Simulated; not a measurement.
# DyCu5, HSE06: a self-consistent calculation at fixed positions

Program: an electronic-structure code (development build), plane waves with its own PAW datasets. The cell is a known structure type with other elements put in, at an estimated volume. It was generated, and needn't be a real material.

## Input

Lengths are in Å, energies in eV and positions fractional. Keys for the starting density, mixing and convergence are left out.

```yaml
crystal:
  lattice:
    - [2.518977, 4.362994, 0.0]
    - [-2.518977, 4.362994, 0.0]
    - [0.0, 0.0, 4.069881]
  atoms:
    - { symbol: Dy, position: [0.0, 0.0, 0.0] }
    - { symbol: Cu, position: [0.3333, 0.3334, 0.0] }
    - { symbol: Cu, position: [0.6666, 0.6667, 0.0] }
    - { symbol: Cu, position: [0.5, 0.5, 0.5] }
    - { symbol: Cu, position: [0.5, 0.0, 0.5] }
    - { symbol: Cu, position: [0.0, 0.5, 0.5] }
kpoints:
  mp_grid: { grid: [3, 3, 3], shift: [0, 0, 0] }
magnetization:
  spin_polarized: false
scf:
  occupations: { method: fermi_dirac, width: 0.0467 }
hamiltonian:
  pseudopotentials: { kind: paw }
  xc: hse06
basis:
  ecutwfc: 420
```

## Result

The hybrid ran on the mesh above. Its free energy and density were then corrected to a 4×4×5 mesh, by adding the change that a PBE run showed between the two meshes.

- Free energy: -43721.7586 eV per cell, -7286.9598 eV per atom (its zero depends on the PAW datasets)
- Valence electrons: 115
- Spin: not polarised

Electrons near each atom are the smooth valence density's integral over a sphere (radii in Å: Dy 1.40, Cu 1.40). The spheres may overlap, only waves up to 11 Å⁻¹ are summed, and the values aren't ionic charges.

| Atom | Electrons |
|---|---|
| Dy 1 | 17.97 |
| Cu 2 | 18.79 |
| Cu 3 | 18.79 |
| Cu 4 | 18.84 |
| Cu 5 | 18.85 |
| Cu 6 | 18.84 |

Long-wave Fourier components of the smooth valence density, as its integral over the cell times exp(-iG·r), in electrons:

| h k l | d, Å | Re | Im |
|---|---|---|---|
| 0 1 0 | 4.363 | -17.7 | 0.01 |
| 1 0 0 | 4.363 | -17.7 | -0.01 |
| 1 1 0 | 4.363 | -17.7 | 0.00 |
| 0 0 1 | 4.070 | -1.11 | 0.00 |
| 0 1 1 | 2.976 | 12.7 | 0.00 |
| 0 1 -1 | 2.976 | 12.7 | 0.00 |
| 1 0 1 | 2.976 | 12.7 | 0.00 |
| 1 0 -1 | 2.976 | 12.7 | 0.00 |
| 1 1 1 | 2.976 | 12.7 | 0.00 |
| 1 1 -1 | 2.976 | 12.7 | 0.00 |
| 1 -1 0 | 2.519 | 24.5 | 0.02 |
| 1 2 0 | 2.519 | 24.5 | -0.01 |
| 2 1 0 | 2.519 | 24.5 | 0.01 |
| 0 2 0 | 2.182 | 34.0 | 0.01 |

This state isn't known to be the ground state.
